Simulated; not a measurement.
# Sr4Tl4Pt6, a composed functional: a self-consistent calculation at fixed positions

Program: an electronic-structure code (development build), plane waves with its own PAW datasets. The cell is a known structure type with other elements put in, at an estimated volume. It was generated, and needn't be a real material.

## Input

Lengths are in Å, energies in eV and positions fractional. Keys for the starting density, mixing and convergence are left out.

```yaml
crystal:
  lattice:
    - [0.0, 4.401519, 0.0]
    - [8.345117, -2.200759, 0.0]
    - [-1.063843, 2.200759, -9.922772]
  atoms:
    - { symbol: Sr, position: [0.26694, 0.86979, 0.33591] }
    - { symbol: Sr, position: [0.73306, 0.13021, 0.66409] }
    - { symbol: Sr, position: [0.39248, 0.73675, 0.95179] }
    - { symbol: Sr, position: [0.60752, 0.26325, 0.04821] }
    - { symbol: Tl, position: [0.03802, 0.76172, 0.68568] }
    - { symbol: Tl, position: [0.96198, 0.23828, 0.31432] }
    - { symbol: Tl, position: [0.4113, 0.4737, 0.6511] }
    - { symbol: Tl, position: [0.5887, 0.5263, 0.3489] }
    - { symbol: Pt, position: [0.07517, 0.02567, 0.87533] }
    - { symbol: Pt, position: [0.92483, 0.97433, 0.12467] }
    - { symbol: Pt, position: [0.15194, 0.50662, 0.20274] }
    - { symbol: Pt, position: [0.84806, 0.49338, 0.79726] }
    - { symbol: Pt, position: [0.3892, 0.23654, 0.45814] }
    - { symbol: Pt, position: [0.6108, 0.76346, 0.54186] }
kpoints:
  mp_grid: { grid: [4, 2, 2], shift: [0.5, 0.5, 0.5] }
magnetization:
  spin_polarized: false
scf:
  occupations: { method: methfessel_paxton, width: 0.193 }
  lower_state_search: "off"
hamiltonian:
  pseudopotentials: { kind: paw }
  xc: { exchange: r2scan, correlation: pbe }
basis:
  ecutwfc: 500
```

## Result

- Free energy: -135260.2024 eV per cell, -9661.4430 eV per atom (its zero depends on the PAW datasets)
- Energy extrapolated to zero smearing: -135260.2037 eV per cell
- Valence electrons: 200
- k-points at the start of the run: 8
- Spin: not polarised

Electrons near each atom are the smooth valence density's integral over a sphere (radii in Å: Sr 1.40, Tl 1.40, Pt 1.40). The spheres may overlap, only waves up to 11 Å⁻¹ are summed, and the values aren't ionic charges.

| Atom | Electrons |
|---|---|
| Sr 1 | 8.04 |
| Sr 2 | 8.04 |
| Sr 3 | 7.99 |
| Sr 4 | 7.99 |
| Tl 5 | 11.53 |
| Tl 6 | 11.53 |
| Tl 7 | 11.52 |
| Tl 8 | 11.52 |
| Pt 9 | 17.01 |
| Pt 10 | 17.01 |
| Pt 11 | 17.13 |
| Pt 12 | 17.13 |
| Pt 13 | 17.18 |
| Pt 14 | 17.18 |

Long-wave Fourier components of the smooth valence density, as its integral over the cell times exp(-iG·r), in electrons:

| h k l | d, Å | Re | Im |
|---|---|---|---|
| 0 0 1 | 9.923 | -14.5 | 0.00 |
| 0 1 0 | 8.298 | -8.56 | 0.00 |
| 0 1 -1 | 6.728 | 31.3 | 0.00 |
| 0 1 1 | 6.056 | 0.20 | 0.00 |
| 0 0 2 | 4.961 | -14.3 | 0.00 |
| 0 1 -2 | 4.473 | 11.5 | 0.00 |
| 1 0 0 | 4.183 | 10.6 | 0.00 |
| 1 -1 1 | 4.183 | 10.6 | 0.00 |
| 0 2 0 | 4.149 | 12.6 | 0.00 |
| 1 0 1 | 4.137 | 22.1 | 0.00 |
| 1 -1 0 | 4.137 | 22.1 | 0.00 |
| 0 1 2 | 4.071 | 38.4 | 0.00 |
| 0 2 -1 | 3.982 | 31.2 | 0.00 |
| 0 2 1 | 3.690 | 42.5 | 0.00 |

This state isn't known to be the ground state.
